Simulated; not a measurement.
# Zr8Pd4, PBE: a self-consistent calculation at fixed positions

Program: an electronic-structure code (development build), plane waves with its own PAW datasets. The cell is disordered. It was generated, and needn't be a real material.

## Input

Lengths are in Å, energies in eV and positions fractional. Keys for the starting density, mixing and convergence are left out.

```yaml
crystal:
  lattice:
    - [6.81772, 2.779696, -0.126838]
    - [-0.549771, 5.732247, 0.917901]
    - [-0.980148, 0.359112, 6.765258]
  atoms:
    - { symbol: Zr, position: [0.581385, 0.973266, 0.269461] }
    - { symbol: Zr, position: [0.941535, 0.083316, 0.249221] }
    - { symbol: Zr, position: [0.285767, 0.093124, 0.514678] }
    - { symbol: Zr, position: [0.6794, 0.722161, 0.716613] }
    - { symbol: Zr, position: [0.970803, 0.982331, 0.703173] }
    - { symbol: Zr, position: [0.210295, 0.161835, 0.975073] }
    - { symbol: Zr, position: [0.97743, 0.56697, 0.475135] }
    - { symbol: Zr, position: [0.300766, 0.659447, 0.28086] }
    - { symbol: Pd, position: [0.987783, 0.576904, 0.069101] }
    - { symbol: Pd, position: [0.352947, 0.712472, 0.867684] }
    - { symbol: Pd, position: [0.661951, 0.543944, 0.145879] }
    - { symbol: Pd, position: [0.595105, 0.26521, 0.544962] }
kpoints:
  mp_grid: { grid: [3, 4, 3], shift: [0.0, 0.5, 0.5] }
magnetization:
  spin_polarized: false
scf:
  occupations: { method: fermi_dirac }
  lower_state_search: "off"
hamiltonian:
  pseudopotentials: { kind: paw }
  xc: pbe
basis:
  ecutwfc: 420
```

## Result

- Free energy: -61361.8015 eV per cell, -5113.4835 eV per atom (its zero depends on the PAW datasets)
- Energy extrapolated to zero smearing: -61361.5766 eV per cell
- Valence electrons: 168
- k-points at the start of the run: 18
- Spin: not polarised

Electrons near each atom are the smooth valence density's integral over a sphere (radii in Å: Zr 1.40, Pd 1.40). The spheres may overlap, only waves up to 11 Å⁻¹ are summed, and the values aren't ionic charges.

| Atom | Electrons |
|---|---|
| Zr 1 | 10.15 |
| Zr 2 | 10.18 |
| Zr 3 | 10.18 |
| Zr 4 | 10.04 |
| Zr 5 | 10.12 |
| Zr 6 | 10.05 |
| Zr 7 | 10.11 |
| Zr 8 | 10.07 |
| Pd 9 | 17.39 |
| Pd 10 | 17.38 |
| Pd 11 | 17.43 |
| Pd 12 | 17.32 |

Long-wave Fourier components of the smooth valence density, as the integral over the cell of the density times exp(-iG·r), in electrons:

| h k l | d, Å | Re | Im |
|---|---|---|---|
| 1 0 0 | 6.917 | -2.20 | 2.96 |
| 0 0 1 | 6.535 | 1.73 | -12.8 |
| 0 1 0 | 5.388 | -9.67 | 16.9 |
| 1 0 -1 | 5.326 | 0.62 | -5.11 |
| 1 1 0 | 5.119 | 2.85 | -12.2 |
| 0 1 1 | 4.850 | -22.5 | 35.3 |
| 1 0 1 | 4.328 | 18.8 | -13.8 |
| 1 1 1 | 4.253 | -2.77 | -13.3 |
| 1 1 -1 | 3.839 | -2.70 | -26.7 |
| 1 -1 -1 | 3.739 | 5.42 | 2.03 |
| 1 -1 0 | 3.713 | -4.42 | -12.2 |
| 0 1 -1 | 3.696 | -14.5 | 10.5 |
| 2 0 0 | 3.458 | 7.93 | -7.69 |
| 2 1 0 | 3.457 | -20.7 | 3.08 |

This state isn't known to be the ground state.
